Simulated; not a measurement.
# Se8Ni4Cs4, PBE: a self-consistent calculation at fixed positions

Program: an electronic-structure code (development build), plane waves with its own PAW datasets. The cell is a known structure type with other elements put in, then strained and with its atoms displaced. It was generated, and needn't be a real material.

## Input

Lengths are in Å, energies in eV and positions fractional. Keys for the starting density, mixing and convergence are left out.

```yaml
crystal:
  lattice:
    - [7.064677, 0.001437, -0.026652]
    - [0.001595, 7.776887, 0.014076]
    - [-0.988674, 0.01313, 7.382929]
  atoms:
    - { symbol: Se, position: [0.107177, 0.390896, 0.295841] }
    - { symbol: Se, position: [0.912316, 0.891764, 0.224608] }
    - { symbol: Se, position: [0.901097, 0.612859, 0.718197] }
    - { symbol: Se, position: [0.096169, 0.106622, 0.78088] }
    - { symbol: Se, position: [0.585468, 0.276006, 0.999373] }
    - { symbol: Se, position: [0.421705, 0.773256, 0.507009] }
    - { symbol: Se, position: [0.416751, 0.731056, 0.000606] }
    - { symbol: Se, position: [0.585882, 0.221321, 0.49834] }
    - { symbol: Ni, position: [0.06643, 0.658409, 0.040129] }
    - { symbol: Ni, position: [0.919485, 0.168346, 0.452947] }
    - { symbol: Ni, position: [0.933904, 0.33027, 0.938877] }
    - { symbol: Ni, position: [0.069161, 0.838204, 0.549142] }
    - { symbol: Cs, position: [0.305302, 0.045174, 0.199462] }
    - { symbol: Cs, position: [0.68305, 0.550041, 0.290833] }
    - { symbol: Cs, position: [0.699409, 0.944512, 0.800596] }
    - { symbol: Cs, position: [0.313702, 0.444165, 0.700699] }
kpoints:
  mp_grid: { grid: [3, 3, 3], shift: [0.5, 0.0, 0.0] }
magnetization:
  spin_polarized: false
scf:
  occupations: { method: fermi_dirac }
  lower_state_search: "off"
hamiltonian:
  pseudopotentials: { kind: paw }
  xc: pbe
basis:
  ecutwfc: 420
```

## Result

- Free energy: -89792.0644 eV per cell, -5612.0040 eV per atom (its zero depends on the PAW datasets)
- Energy extrapolated to zero smearing: -89791.6473 eV per cell
- Valence electrons: 236
- k-points at the start of the run: 14
- Spin: not polarised

Electrons near each atom are the smooth valence density's integral over a sphere (radii in Å: Se 1.40, Ni 1.38, Cs 1.40). The spheres may overlap, only waves up to 11 Å⁻¹ are summed, and the values aren't ionic charges.

| Atom | Electrons |
|---|---|
| Se 1 | 14.85 |
| Se 2 | 14.91 |
| Se 3 | 14.91 |
| Se 4 | 14.94 |
| Se 5 | 14.90 |
| Se 6 | 14.90 |
| Se 7 | 14.91 |
| Se 8 | 14.92 |
| Ni 9 | 17.17 |
| Ni 10 | 17.22 |
| Ni 11 | 17.16 |
| Ni 12 | 17.20 |
| Cs 13 | 6.83 |
| Cs 14 | 6.81 |
| Cs 15 | 6.83 |
| Cs 16 | 6.83 |

Long-wave Fourier components of the smooth valence density, as its integral over the cell times exp(-iG·r), in electrons:

| h k l | d, Å | Re | Im |
|---|---|---|---|
| 0 1 0 | 7.777 | 0.97 | -0.21 |
| 0 0 1 | 7.379 | -1.68 | 2.95 |
| 1 0 0 | 6.999 | 47.7 | 0.57 |
| 1 0 -1 | 5.464 | 0.52 | -3.20 |
| 0 1 1 | 5.363 | -24.4 | 0.75 |
| 0 1 -1 | 5.343 | -23.9 | 1.48 |
| 1 1 0 | 5.205 | 24.8 | 0.47 |
| 1 -1 0 | 5.200 | -23.0 | 0.81 |
| 1 0 1 | 4.764 | -1.34 | 1.29 |
| 1 -1 -1 | 4.475 | -23.4 | -0.83 |
| 1 1 -1 | 4.467 | -26.3 | -0.33 |
| 1 1 1 | 4.067 | -4.18 | -1.96 |
| 1 -1 1 | 4.057 | -6.27 | -2.86 |
| 0 2 0 | 3.888 | -52.0 | 0.54 |

This state isn't known to be the ground state.
